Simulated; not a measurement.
# Cl4F12, LDA: a self-consistent calculation at fixed positions

Program: an electronic-structure code (development build), plane waves with its own PAW datasets. The cell is a slab in vacuum. It was generated, and needn't be a real material.

## Input

Lengths are in Å, energies in eV and positions fractional. Keys for the starting density, mixing and convergence are left out.

```yaml
crystal:
  lattice:
    - [6.180335, 0.0, 0.0]
    - [-0.0851, -8.922951, 0.0]
    - [0.0, 0.0, 12.557919]
  atoms:
    - { symbol: Cl, position: [0.24723, 0.159737, 0.137961] }
    - { symbol: Cl, position: [0.743477, 0.353685, 0.320468] }
    - { symbol: Cl, position: [0.252648, 0.658684, 0.039298] }
    - { symbol: Cl, position: [0.757022, 0.844881, 0.224414] }
    - { symbol: F, position: [0.248308, 0.044476, 0.038151] }
    - { symbol: F, position: [0.755783, 0.466478, 0.217017] }
    - { symbol: F, position: [0.251574, 0.549486, 0.143464] }
    - { symbol: F, position: [0.742778, 0.965261, 0.327026] }
    - { symbol: F, position: [0.533981, 0.159643, 0.132159] }
    - { symbol: F, position: [0.469728, 0.35535, 0.314978] }
    - { symbol: F, position: [0.9753, 0.64921, 0.050454] }
    - { symbol: F, position: [0.028326, 0.850122, 0.231353] }
    - { symbol: F, position: [0.468108, 0.856693, 0.229669] }
    - { symbol: F, position: [0.538716, 0.652273, 0.050182] }
    - { symbol: F, position: [0.027902, 0.357284, 0.312005] }
    - { symbol: F, position: [0.960686, 0.155526, 0.1334] }
kpoints:
  mp_grid: { grid: [3, 2, 1], shift: [0.5, 0.5, 0.0] }
magnetization:
  spin_polarized: false
scf:
  occupations: { method: fermi_dirac }
  lower_state_search: "off"
hamiltonian:
  pseudopotentials: { kind: paw }
  xc: lda
basis:
  ecutwfc: 420
```

## Result

- Free energy: -13676.4495 eV per cell, -854.7781 eV per atom (its zero depends on the PAW datasets)
- Energy extrapolated to zero smearing: -13676.4494 eV per cell
- Valence electrons: 112
- k-points at the start of the run: 3
- Spin: not polarised

Electrons near each atom are the smooth valence density's integral over a sphere (radii in Å: Cl 1.28, F 0.96). The spheres may overlap, only waves up to 11 Å⁻¹ are summed, and the values aren't ionic charges.

| Atom | Electrons |
|---|---|
| Cl 1 | 6.83 |
| Cl 2 | 6.96 |
| Cl 3 | 6.91 |
| Cl 4 | 6.83 |
| F 5 | 6.68 |
| F 6 | 6.65 |
| F 7 | 6.67 |
| F 8 | 6.63 |
| F 9 | 6.62 |
| F 10 | 6.66 |
| F 11 | 6.65 |
| F 12 | 6.67 |
| F 13 | 6.62 |
| F 14 | 6.62 |
| F 15 | 6.63 |
| F 16 | 6.62 |

Long-wave Fourier components of the smooth valence density, as its integral over the cell times exp(-iG·r), in electrons:

| h k l | d, Å | Re | Im |
|---|---|---|---|
| 0 0 1 | 12.558 | 36.9 | -80.1 |
| 0 1 0 | 8.923 | -0.90 | 0.23 |
| 0 1 1 | 7.274 | -4.29 | 9.98 |
| 0 1 -1 | 7.274 | 5.59 | 12.1 |
| 0 0 2 | 6.279 | -23.1 | -27.1 |
| 1 0 0 | 6.180 | 0.03 | 0.77 |
| 1 0 1 | 5.545 | 8.78 | -16.8 |
| 1 0 -1 | 5.545 | -8.12 | -16.6 |
| 0 1 2 | 5.135 | 3.37 | 3.80 |
| 0 1 -2 | 5.135 | -10.3 | 12.3 |
| 1 -1 0 | 5.103 | -0.84 | -0.45 |
| 1 1 0 | 5.058 | 0.03 | 0.17 |
| 1 -1 1 | 4.728 | 1.62 | -4.12 |
| 1 -1 -1 | 4.728 | -1.68 | -4.96 |

This state isn't known to be the ground state.
